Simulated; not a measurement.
# Bi2Ba2Sb2NaO6, revPBE: a self-consistent calculation at fixed positions

Program: an electronic-structure code (development build), plane waves with its own PAW datasets. The cell is a stack of two films. It was generated, and needn't be a real material.

## Input

Lengths are in Å, energies in eV and positions fractional. Keys for the starting density, mixing and convergence are left out.

```yaml
crystal:
  lattice:
    - [4.760831, -0.044309, 0.026878]
    - [-2.332695, -5.163962, -0.021303]
    - [0.060875, 0.016539, 11.119538]
  atoms:
    - { symbol: Bi, position: [0.241527, 0.605295, 0.300995] }
    - { symbol: Ba, position: [0.58228, 0.266984, 0.469491] }
    - { symbol: Ba, position: [0.91385, 0.958758, 0.131918] }
    - { symbol: Sb, position: [0.635756, 0.391763, 0.123982] }
    - { symbol: Sb, position: [0.867926, 0.840013, 0.482255] }
    - { symbol: Bi, position: [0.367623, 0.711224, 0.943636] }
    - { symbol: Na, position: [0.700959, 0.385466, 0.753969] }
    - { symbol: O, position: [0.086601, 0.371728, 0.660777] }
    - { symbol: O, position: [0.295388, 0.988613, 0.662423] }
    - { symbol: O, position: [0.702228, 0.7782, 0.660763] }
    - { symbol: O, position: [0.302725, 0.383735, 0.846644] }
    - { symbol: O, position: [0.09011, 0.770023, 0.852449] }
    - { symbol: O, position: [0.678574, 0.974703, 0.850854] }
kpoints:
  mp_grid: { grid: [4, 4, 2], shift: [0.0, 0.5, 0.0] }
magnetization:
  spin_polarized: false
scf:
  occupations: { method: fermi_dirac }
  lower_state_search: "off"
hamiltonian:
  pseudopotentials: { kind: paw }
  xc: revpbe
basis:
  ecutwfc: 420
```

## Result

- Free energy: -54593.9520 eV per cell, -4199.5348 eV per atom (its zero depends on the PAW datasets)
- Energy extrapolated to zero smearing: -54593.6960 eV per cell
- Valence electrons: 125
- k-points at the start of the run: 16
- Spin: not polarised

Electrons near each atom are the smooth valence density's integral over a sphere (radii in Å: Bi 1.40, Ba 1.40, Sb 1.40, Na 1.40, O 0.95). The spheres may overlap, only waves up to 11 Å⁻¹ are summed, and the values aren't ionic charges.

| Atom | Electrons |
|---|---|
| Bi 1 | 12.86 |
| Ba 2 | 7.46 |
| Ba 3 | 7.50 |
| Sb 4 | 13.14 |
| Sb 5 | 13.10 |
| Bi 6 | 13.66 |
| Na 7 | 8.53 |
| O 8 | 5.25 |
| O 9 | 5.23 |
| O 10 | 5.33 |
| O 11 | 5.45 |
| O 12 | 5.64 |
| O 13 | 5.51 |

Long-wave Fourier components of the smooth valence density, as its integral over the cell times exp(-iG·r), in electrons:

| h k l | d, Å | Re | Im |
|---|---|---|---|
| 0 0 1 | 11.119 | 3.29 | 9.62 |
| 0 0 2 | 5.559 | -3.19 | 2.30 |
| 0 1 0 | 5.185 | -10.7 | 15.5 |
| 0 1 -1 | 4.705 | -8.32 | -6.44 |
| 0 1 1 | 4.694 | -7.56 | 7.48 |
| 1 0 0 | 4.357 | -6.86 | 5.40 |
| 1 -1 0 | 4.296 | 1.26 | -1.47 |
| 1 0 1 | 4.069 | -12.1 | -8.40 |
| 1 0 -1 | 4.044 | -11.7 | -4.91 |
| 1 -1 1 | 4.023 | -9.40 | 4.03 |
| 1 -1 -1 | 3.992 | -7.58 | 6.29 |
| 0 1 -2 | 3.798 | 28.5 | 12.0 |
| 0 1 2 | 3.786 | -2.85 | 7.79 |
| 0 0 3 | 3.706 | -12.3 | -3.76 |

This state isn't known to be the ground state.
